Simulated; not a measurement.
# Fe2P2O8, RPBE: a self-consistent calculation at fixed positions

Program: an electronic-structure code (development build), plane waves with its own PAW datasets. The cell is a known structure type with other elements put in, at an estimated volume. It was generated, and needn't be a real material.

## Input

Lengths are in Å, energies in eV and positions fractional. Keys for the starting density, mixing and convergence are left out.

```yaml
crystal:
  lattice:
    - [4.97356695, 0.0, 0.0]
    - [-2.45604165, 4.3189852, 0.0]
    - [0.0, 0.0, 8.12698461]
  atoms:
    - { symbol: Fe, position: [0.3539, 0.6361, 0.0625] }
    - { symbol: Fe, position: [0.6461, 0.3639, 0.5625] }
    - { symbol: P, position: [0.3137, 0.6982, 0.4371] }
    - { symbol: P, position: [0.6863, 0.3018, 0.9371] }
    - { symbol: O, position: [0.3346, 0.6673, 0.2621] }
    - { symbol: O, position: [0.6654, 0.3327, 0.7621] }
    - { symbol: O, position: [0.545, 0.978, 0.9774] }
    - { symbol: O, position: [0.455, 0.022, 0.4774] }
    - { symbol: O, position: [0.007, 0.451, 0.9837] }
    - { symbol: O, position: [0.993, 0.549, 0.4837] }
    - { symbol: O, position: [0.535, 0.441, 0.0247] }
    - { symbol: O, position: [0.465, 0.559, 0.5247] }
kpoints:
  mp_grid: { grid: [4, 4, 3], shift: [0.0, 0.0, 0.0] }
magnetization:
  spin_polarized: false
scf:
  occupations: { method: fermi_dirac, width: 0.064 }
  lower_state_search: "off"
hamiltonian:
  pseudopotentials: { kind: paw }
  xc: rpbe
basis:
  ecutwfc: 420
```

## Result

- Free energy: -15032.7611 eV per cell, -1252.7301 eV per atom (its zero depends on the PAW datasets)
- Energy extrapolated to zero smearing: -15032.6998 eV per cell
- Valence electrons: 90
- k-points at the start of the run: 20
- Spin: not polarised

Electrons near each atom are the smooth valence density's integral over a sphere (radii in Å: Fe 1.40, P 1.39, O 0.95). The spheres may overlap, only waves up to 11 Å⁻¹ are summed, and the values aren't ionic charges.

| Atom | Electrons |
|---|---|
| Fe 1 | 19.20 |
| Fe 2 | 19.20 |
| P 3 | 12.08 |
| P 4 | 12.08 |
| O 5 | 6.18 |
| O 6 | 6.18 |
| O 7 | 6.18 |
| O 8 | 6.18 |
| O 9 | 6.19 |
| O 10 | 6.19 |
| O 11 | 6.18 |
| O 12 | 6.18 |

Long-wave Fourier components of the smooth valence density, as the integral over the cell of the density times exp(-iG·r), in electrons:

| h k l | d, Å | Re | Im |
|---|---|---|---|
| 1 0 0 | 4.323 | -33.4 | 0.00 |
| 0 1 0 | 4.319 | -33.8 | 0.00 |
| 1 -1 0 | 4.297 | -25.4 | 0.00 |
| 0 0 2 | 4.064 | 41.6 | -11.2 |
| 1 0 1 | 3.817 | -18.1 | -9.27 |
| 1 0 -1 | 3.817 | 18.1 | -9.27 |
| 0 1 1 | 3.814 | 17.3 | 7.47 |
| 0 1 -1 | 3.814 | -17.3 | 7.47 |
| 1 -1 1 | 3.799 | 17.6 | 21.2 |
| 1 -1 -1 | 3.799 | -17.6 | 21.2 |
| 1 0 2 | 2.961 | -13.8 | 10.2 |
| 1 0 -2 | 2.961 | -13.8 | -10.2 |
| 0 1 2 | 2.959 | -14.5 | 12.4 |
| 0 1 -2 | 2.959 | -14.5 | -12.4 |

This state isn't known to be the ground state. Spin polarisation was switched off, and a magnetic state may lie much lower.
